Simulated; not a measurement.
# Al2W2O8, r2SCAN: a self-consistent calculation at fixed positions

Program: an electronic-structure code (development build), plane waves with its own PAW datasets. The cell is strained, with displaced atoms. It was generated, and needn't be a real material.

## Input

Lengths are in Å, energies in eV and positions fractional. Keys for the starting density, mixing and convergence are left out.

```yaml
crystal:
  lattice:
    - [4.535963, 2.950763, -0.081617]
    - [4.483458, -2.867298, -0.06767]
    - [0.255148, 0.012762, -4.657658]
  atoms:
    - { symbol: Al, position: [0.253109, 0.26881, 0.494604] }
    - { symbol: Al, position: [0.744489, 0.74039, 0.488651] }
    - { symbol: W, position: [0.767301, 0.239629, 0.993136] }
    - { symbol: W, position: [0.226921, 0.777549, 0.990914] }
    - { symbol: O, position: [0.409407, 0.884271, 0.707869] }
    - { symbol: O, position: [0.085701, 0.604451, 0.289374] }
    - { symbol: O, position: [0.617857, 0.096918, 0.297201] }
    - { symbol: O, position: [0.919563, 0.3883, 0.697385] }
    - { symbol: O, position: [0.104053, 0.114303, 0.218195] }
    - { symbol: O, position: [0.885128, 0.891883, 0.802869] }
    - { symbol: O, position: [0.397222, 0.405871, 0.793685] }
    - { symbol: O, position: [0.604584, 0.592385, 0.180016] }
kpoints:
  mp_grid: { grid: [4, 4, 4], shift: [0.0, 0.5, 0.5] }
magnetization:
  spin_polarized: false
scf:
  occupations: { method: fermi_dirac }
  lower_state_search: "off"
hamiltonian:
  pseudopotentials: { kind: paw }
  xc: r2scan
basis:
  ecutwfc: 500
```

## Result

- Free energy: -26434.8879 eV per cell, -2202.9073 eV per atom (its zero depends on the PAW datasets)
- Energy extrapolated to zero smearing: -26434.8873 eV per cell
- Valence electrons: 82
- k-points at the start of the run: 32
- Spin: not polarised

Electrons near each atom are the smooth valence density's integral over a sphere (radii in Å: Al 1.40, W 1.40, O 0.95). The spheres may overlap, only waves up to 11 Å⁻¹ are summed, and the values aren't ionic charges.

| Atom | Electrons |
|---|---|
| Al 1 | 3.36 |
| Al 2 | 3.31 |
| W 3 | 13.47 |
| W 4 | 13.42 |
| O 5 | 5.92 |
| O 6 | 5.92 |
| O 7 | 5.90 |
| O 8 | 5.93 |
| O 9 | 5.84 |
| O 10 | 5.87 |
| O 11 | 5.81 |
| O 12 | 5.84 |

Long-wave Fourier components of the smooth valence density, as the integral over the cell of the density times exp(-iG·r), in electrons:

| h k l | d, Å | Re | Im |
|---|---|---|---|
| 1 0 0 | 4.926 | 3.20 | 0.96 |
| 0 1 0 | 4.846 | 1.51 | -0.05 |
| 0 0 1 | 4.653 | 18.2 | 0.89 |
| 1 1 0 | 4.498 | 16.3 | -0.55 |
| 1 0 1 | 3.457 | 1.88 | -0.48 |
| 0 1 1 | 3.416 | 0.32 | 0.71 |
| 1 1 1 | 3.356 | 20.2 | 0.14 |
| 1 0 -1 | 3.313 | 0.31 | 1.52 |
| 0 1 -1 | 3.299 | 2.20 | 1.09 |
| 1 1 -1 | 3.125 | 18.9 | -1.10 |
| 1 -1 0 | 2.909 | -12.5 | 1.10 |
| 2 1 0 | 2.685 | -1.62 | 0.08 |
| 1 2 0 | 2.646 | 0.42 | -0.07 |
| 1 -1 1 | 2.471 | -3.52 | -1.55 |

This state isn't known to be the ground state.
